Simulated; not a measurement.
# CH4, a composed functional: a self-consistent calculation at fixed positions

Program: an electronic-structure code (development build), plane waves with its own PAW datasets. The system is an isolated atom, molecule or cluster in a periodic box.

## Input

Lengths are in Å, energies in eV and positions fractional. Keys for the starting density, mixing and convergence are left out.

```yaml
crystal:
  lattice:
    - [9.480661, 0.0, 0.0]
    - [0.0, 9.37472, 0.0]
    - [0.0, 0.0, 9.356695]
  atoms:
    - { symbol: C, position: [0.494423763, 0.511692038, 0.479211428] }
    - { symbol: H, position: [0.586699276, 0.558537134, 0.42751453] }
    - { symbol: H, position: [0.464112468, 0.41797134, 0.418776522] }
    - { symbol: H, position: [0.525200132, 0.487858084, 0.581223478] }
    - { symbol: H, position: [0.413300724, 0.58202866, 0.479121157] }
kpoints:
  mp_grid: { grid: [1, 1, 1], shift: [0.0, 0.0, 0.0] }
magnetization:
  spin_polarized: false
scf:
  occupations: { method: fermi_dirac }
  lower_state_search: "off"
hamiltonian:
  pseudopotentials: { kind: paw }
  xc: { exchange: r2scan, correlation: pbe }
basis:
  ecutwfc: 500
```

## Result

- Free energy: -317.0547 eV per cell, -63.4109 eV per atom (its zero depends on the PAW datasets)
- Energy extrapolated to zero smearing: -317.0547 eV per cell
- Valence electrons: 8
- k-points at the start of the run: 1
- Spin: not polarised

Electrons near each atom are the smooth valence density's integral over a sphere (radii in Å: C 1.06, H 0.66). The spheres may overlap, only waves up to 11 Å⁻¹ are summed, and the values aren't ionic charges.

| Atom | Electrons |
|---|---|
| C 1 | 4.79 |
| H 2 | 0.88 |
| H 3 | 0.89 |
| H 4 | 0.97 |
| H 5 | 0.98 |

Long-wave Fourier components of the smooth valence density, as its integral over the cell times exp(-iG·r), in electrons:

| h k l | d, Å | Re | Im |
|---|---|---|---|
| 1 0 0 | 9.481 | -7.33 | -0.20 |
| 0 1 0 | 9.375 | -7.31 | 0.55 |
| 0 0 1 | 9.357 | -7.25 | -1.04 |
| 1 1 0 | 6.666 | 6.69 | -0.29 |
| 1 -1 0 | 6.666 | 6.72 | 0.57 |
| 1 0 1 | 6.660 | 6.61 | 1.13 |
| 1 0 -1 | 6.660 | 6.68 | -0.70 |
| 0 1 1 | 6.622 | 6.69 | 0.36 |
| 0 1 -1 | 6.622 | 6.57 | -1.44 |
| 1 1 1 | 5.429 | -6.11 | -0.44 |
| 1 1 -1 | 5.429 | -6.09 | 0.98 |
| 1 -1 1 | 5.429 | -6.03 | -1.47 |
| 1 -1 -1 | 5.429 | -6.15 | 0.28 |
| 2 0 0 | 4.740 | 5.65 | 0.33 |

This state isn't known to be the ground state.
